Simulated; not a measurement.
# Ba2Cd2Sb2F2, r2SCAN: a self-consistent calculation at fixed positions

Program: an electronic-structure code (development build), plane waves with its own PAW datasets. The cell is strained, with displaced atoms. It was generated, and needn't be a real material.

## Input

Lengths are in Å, energies in eV and positions fractional. Keys for the starting density, mixing and convergence are left out.

```yaml
crystal:
  lattice:
    - [4.55709, 0.020471, -0.047675]
    - [0.020471, 4.619318, 0.02696]
    - [-0.101406, 0.057345, 9.777885]
  atoms:
    - { symbol: Ba, position: [0.291057, 0.296951, 0.392609] }
    - { symbol: Ba, position: [0.794289, 0.763362, 0.654803] }
    - { symbol: Cd, position: [0.234084, 0.811292, 0.98939] }
    - { symbol: Cd, position: [0.729125, 0.299742, 0.982406] }
    - { symbol: Sb, position: [0.268006, 0.279648, 0.820683] }
    - { symbol: Sb, position: [0.689985, 0.727792, 0.225737] }
    - { symbol: F, position: [0.226289, 0.758174, 0.50474] }
    - { symbol: F, position: [0.739443, 0.214099, 0.489657] }
kpoints:
  mp_grid: { grid: [4, 4, 2], shift: [0.0, 0.5, 0.0] }
magnetization:
  spin_polarized: false
scf:
  occupations: { method: fermi_dirac }
  lower_state_search: "off"
hamiltonian:
  pseudopotentials: { kind: paw }
  xc: r2scan
basis:
  ecutwfc: 500
```

## Result

- Free energy: -43091.4053 eV per cell, -5386.4257 eV per atom (its zero depends on the PAW datasets)
- Energy extrapolated to zero smearing: -43091.4004 eV per cell
- Valence electrons: 104
- k-points at the start of the run: 16
- Spin: not polarised

Electrons near each atom are the smooth valence density's integral over a sphere (radii in Å: Ba 1.40, Cd 1.40, Sb 1.40, F 0.96). The spheres may overlap, only waves up to 11 Å⁻¹ are summed, and the values aren't ionic charges.

| Atom | Electrons |
|---|---|
| Ba 1 | 7.46 |
| Ba 2 | 7.35 |
| Cd 3 | 18.69 |
| Cd 4 | 18.74 |
| Sb 5 | 13.31 |
| Sb 6 | 13.10 |
| F 7 | 6.75 |
| F 8 | 6.76 |

Long-wave Fourier components of the smooth valence density, as its integral over the cell times exp(-iG·r), in electrons:

| h k l | d, Å | Re | Im |
|---|---|---|---|
| 0 0 1 | 9.776 | 20.8 | 3.56 |
| 0 0 2 | 4.888 | 26.0 | 12.4 |
| 0 1 0 | 4.619 | -2.16 | 0.00 |
| 1 0 0 | 4.556 | -5.49 | -0.85 |
| 0 1 1 | 4.196 | 12.5 | -1.64 |
| 1 0 -1 | 4.163 | -14.6 | -7.08 |
| 0 1 -1 | 4.157 | -14.1 | -3.25 |
| 1 0 1 | 4.097 | 10.7 | 2.80 |
| 0 1 2 | 3.377 | 25.2 | -8.11 |
| 1 0 -2 | 3.368 | -12.0 | -2.95 |
| 0 1 -2 | 3.337 | -15.5 | -2.83 |
| 1 0 2 | 3.299 | 18.7 | -7.10 |
| 0 0 3 | 3.259 | 7.92 | 10.4 |
| 1 1 0 | 3.259 | 14.5 | -2.72 |

This state isn't known to be the ground state.
